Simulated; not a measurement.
# Ni2Cl4, ωPBEh: a self-consistent calculation at fixed positions

Program: an electronic-structure code (development build), plane waves with its own PAW datasets. The cell is strained, with displaced atoms. It was generated, and needn't be a real material.

## Input

Lengths are in Å, energies in eV and positions fractional. Keys for the starting density, mixing and convergence are left out.

```yaml
crystal:
  lattice:
    - [5.343674, 3.077008, 0.002647]
    - [-1.787684, 3.088196, -0.013377]
    - [1.794292, 1.008025, 5.831667]
  atoms:
    - { symbol: Ni, position: [0.001011, 0.001805, 0.99179], spin: 2.0 }
    - { symbol: Ni, position: [0.49681, 0.517466, 0.987459], spin: 2.0 }
    - { symbol: Cl, position: [0.237976, 0.517275, 0.76183], spin: 0.0 }
    - { symbol: Cl, position: [0.756928, 0.936738, 0.746282], spin: 0.0 }
    - { symbol: Cl, position: [0.250487, 0.002794, 0.251405], spin: 0.0 }
    - { symbol: Cl, position: [0.743231, 0.492731, 0.265314], spin: 0.0 }
kpoints:
  mp_grid: { grid: [3, 5, 3], shift: [0, 0, 0] }
magnetization:
  spin_polarized: true
scf:
  occupations: { method: fermi_dirac }
hamiltonian:
  pseudopotentials: { kind: paw }
  xc: wpbeh
basis:
  ecutwfc: 420
```

## Result

- Free energy: -16006.2665 eV per cell, -2667.7111 eV per atom (its zero depends on the PAW datasets)
- Energy extrapolated to zero smearing: -16006.2665 eV per cell
- Valence electrons: 64
- k-points at the start of the run: 23
- Spin: collinear
- Total spin moment of the cell: about 4.0 μB

Electrons near each atom are the smooth valence density's integral over a sphere (radii in Å: Ni 1.38, Cl 1.28). The spheres may overlap, only waves up to 11 Å⁻¹ are summed, and the values aren't ionic charges. The spin moments are the program's own, from other spheres that don't overlap.

| Atom | Electrons | Spin moment, μB |
|---|---|---|
| Ni 1 | 16.95 | 1.71 |
| Ni 2 | 16.94 | 1.71 |
| Cl 3 | 6.25 | 0.12 |
| Cl 4 | 6.23 | 0.12 |
| Cl 5 | 6.20 | 0.13 |
| Cl 6 | 6.18 | 0.13 |

Long-wave Fourier components of the smooth valence density, as its integral over the cell times exp(-iG·r), in electrons:

| h k l | d, Å | Re | Im |
|---|---|---|---|
| 0 0 1 | 5.831 | 32.2 | 2.05 |
| 1 0 0 | 5.814 | 0.43 | -0.39 |
| 1 0 1 | 5.042 | 0.06 | -0.96 |
| 0 1 0 | 3.568 | -0.22 | 3.31 |
| 1 0 -1 | 3.566 | 0.09 | -1.50 |
| 0 1 -1 | 3.054 | 2.22 | 1.99 |
| 1 0 2 | 3.044 | -0.04 | -1.08 |
| 1 1 0 | 3.042 | 26.0 | -1.66 |
| 1 -1 0 | 3.041 | 27.7 | 1.42 |
| 2 0 1 | 3.037 | 26.9 | 2.13 |
| 0 1 1 | 3.033 | -2.03 | 0.76 |
| 1 -1 1 | 2.921 | 13.0 | 4.85 |
| 0 0 2 | 2.915 | 12.9 | 4.52 |
| 2 0 0 | 2.907 | 13.1 | -0.12 |

This state isn't known to be the ground state.
